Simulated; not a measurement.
# Pd4Sb4Te4, PBE: a self-consistent calculation at fixed positions

Program: an electronic-structure code (development build), plane waves with its own PAW datasets. The cell matches entry 9012265 of the Crystallography Open Database, at 1.002 times its volume per atom.

## Input

Lengths are in Å, energies in eV and positions fractional. Keys for the starting density, mixing and convergence are left out.

```yaml
crystal:
  lattice:
    - [6.539612, 0.0, 0.0]
    - [0.0, 6.539612, 0.0]
    - [0.0, 0.0, 6.539612]
  atoms:
    - { symbol: Pd, position: [0.99802, 0.99802, 0.99802] }
    - { symbol: Pd, position: [0.50198, 0.00198, 0.49802] }
    - { symbol: Pd, position: [0.49802, 0.50198, 0.00198] }
    - { symbol: Pd, position: [0.00198, 0.49802, 0.50198] }
    - { symbol: Sb, position: [0.62709, 0.62709, 0.62709] }
    - { symbol: Sb, position: [0.87291, 0.37291, 0.12709] }
    - { symbol: Sb, position: [0.12709, 0.87291, 0.37291] }
    - { symbol: Sb, position: [0.37291, 0.12709, 0.87291] }
    - { symbol: Te, position: [0.37278, 0.37278, 0.37278] }
    - { symbol: Te, position: [0.12722, 0.62722, 0.87278] }
    - { symbol: Te, position: [0.87278, 0.12722, 0.62722] }
    - { symbol: Te, position: [0.62722, 0.87278, 0.12722] }
kpoints:
  mp_grid: { grid: [3, 3, 3], shift: [0.0, 0.0, 0.0] }
magnetization:
  spin_polarized: false
scf:
  occupations: { method: fermi_dirac }
  lower_state_search: "off"
hamiltonian:
  pseudopotentials: { kind: paw }
  xc: pbe
basis:
  ecutwfc: 420
```

## Result

- Free energy: -81753.2691 eV per cell, -6812.7724 eV per atom (its zero depends on the PAW datasets)
- Energy extrapolated to zero smearing: -81753.1656 eV per cell
- Valence electrons: 196
- k-points at the start of the run: 4
- Spin: not polarised

Electrons near each atom are the smooth valence density's integral over a sphere (radii in Å: Pd 1.40, Sb 1.40, Te 1.40). The spheres may overlap, only waves up to 11 Å⁻¹ are summed, and the values aren't ionic charges.

| Atom | Electrons |
|---|---|
| Pd 1 | 17.43 |
| Pd 2 | 17.43 |
| Pd 3 | 17.43 |
| Pd 4 | 17.43 |
| Sb 5 | 13.06 |
| Sb 6 | 13.06 |
| Sb 7 | 13.06 |
| Sb 8 | 13.06 |
| Te 9 | 14.14 |
| Te 10 | 14.14 |
| Te 11 | 14.14 |
| Te 12 | 14.14 |

Long-wave Fourier components of the smooth valence density, as its integral over the cell times exp(-iG·r), in electrons:

| h k l | d, Å | Re | Im |
|---|---|---|---|
| 0 1 1 | 4.624 | 0.00 | 2.29 |
| 0 1 -1 | 4.624 | 0.00 | 2.29 |
| 1 0 1 | 4.624 | 0.00 | 2.29 |
| 1 0 -1 | 4.624 | 0.00 | -2.29 |
| 1 1 0 | 4.624 | 0.00 | 2.29 |
| 1 -1 0 | 4.624 | 0.00 | 2.29 |
| 1 1 1 | 3.776 | 25.0 | 1.09 |
| 1 1 -1 | 3.776 | 25.0 | -1.09 |
| 1 -1 1 | 3.776 | 25.0 | -1.09 |
| 1 -1 -1 | 3.776 | 25.0 | 1.09 |
| 0 0 2 | 3.270 | 47.5 | 0.00 |
| 0 2 0 | 3.270 | 47.5 | 0.00 |
| 2 0 0 | 3.270 | 47.5 | 0.00 |
| 0 1 2 | 2.925 | 0.00 | -0.33 |

This state isn't known to be the ground state.
